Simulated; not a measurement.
# PbNiF6, r2SCAN: a self-consistent calculation at fixed positions

Program: an electronic-structure code (development build), plane waves with its own PAW datasets. The cell is strained, with displaced atoms. It was generated, and needn't be a real material.

## Input

Lengths are in Å, energies in eV and positions fractional. Keys for the starting density, mixing and convergence are left out.

```yaml
crystal:
  lattice:
    - [2.615558, 4.547728, -0.000243]
    - [-2.630621, 4.556425, -0.006464]
    - [0.010593, -3.038182, 4.701016]
  atoms:
    - { symbol: Pb, position: [0.504135, 0.498828, 0.499602] }
    - { symbol: Ni, position: [0.007634, 0.989556, 0.997375] }
    - { symbol: F, position: [0.23392, 0.627367, 0.763408] }
    - { symbol: F, position: [0.896762, 0.245179, 0.76324] }
    - { symbol: F, position: [0.614404, 0.903373, 0.76379] }
    - { symbol: F, position: [0.755412, 0.386447, 0.237621] }
    - { symbol: F, position: [0.096984, 0.760193, 0.245259] }
    - { symbol: F, position: [0.372728, 0.101774, 0.239679] }
kpoints:
  mp_grid: { grid: [4, 4, 4], shift: [0.5, 0.0, 0.0] }
magnetization:
  spin_polarized: false
scf:
  occupations: { method: fermi_dirac }
  lower_state_search: "off"
hamiltonian:
  pseudopotentials: { kind: paw }
  xc: r2scan
basis:
  ecutwfc: 500
```

## Result

- Free energy: -22622.9639 eV per cell, -2827.8705 eV per atom (its zero depends on the PAW datasets)
- Energy extrapolated to zero smearing: -22622.8865 eV per cell
- Valence electrons: 74
- k-points at the start of the run: 32
- Spin: not polarised

Electrons near each atom are the smooth valence density's integral over a sphere (radii in Å: Pb 1.40, Ni 1.38, F 0.96). The spheres may overlap, only waves up to 11 Å⁻¹ are summed, and the values aren't ionic charges.

| Atom | Electrons |
|---|---|
| Pb 1 | 12.02 |
| Ni 2 | 17.70 |
| F 3 | 6.71 |
| F 4 | 6.70 |
| F 5 | 6.70 |
| F 6 | 6.70 |
| F 7 | 6.70 |
| F 8 | 6.71 |

Long-wave Fourier components of the smooth valence density, as its integral over the cell times exp(-iG·r), in electrons:

| h k l | d, Å | Re | Im |
|---|---|---|---|
| 0 0 1 | 4.699 | 8.09 | 0.19 |
| 1 1 -1 | 4.334 | 7.21 | -0.09 |
| 0 1 0 | 4.328 | 7.12 | 1.15 |
| 1 0 0 | 4.322 | 7.37 | -0.61 |
| 0 1 -1 | 3.829 | 26.8 | 0.29 |
| 1 1 0 | 3.821 | 26.8 | -0.26 |
| 1 0 -1 | 3.814 | 26.8 | -0.89 |
| 1 1 -2 | 2.789 | 17.5 | -0.28 |
| 1 0 1 | 2.785 | 16.7 | -0.44 |
| 0 1 1 | 2.783 | 16.9 | 1.20 |
| 1 2 -1 | 2.631 | 4.45 | 0.66 |
| 2 1 -1 | 2.623 | 4.34 | -1.69 |
| 1 -1 0 | 2.623 | 4.10 | -2.52 |
| 0 1 -2 | 2.400 | 5.65 | 0.00 |

This state isn't known to be the ground state.
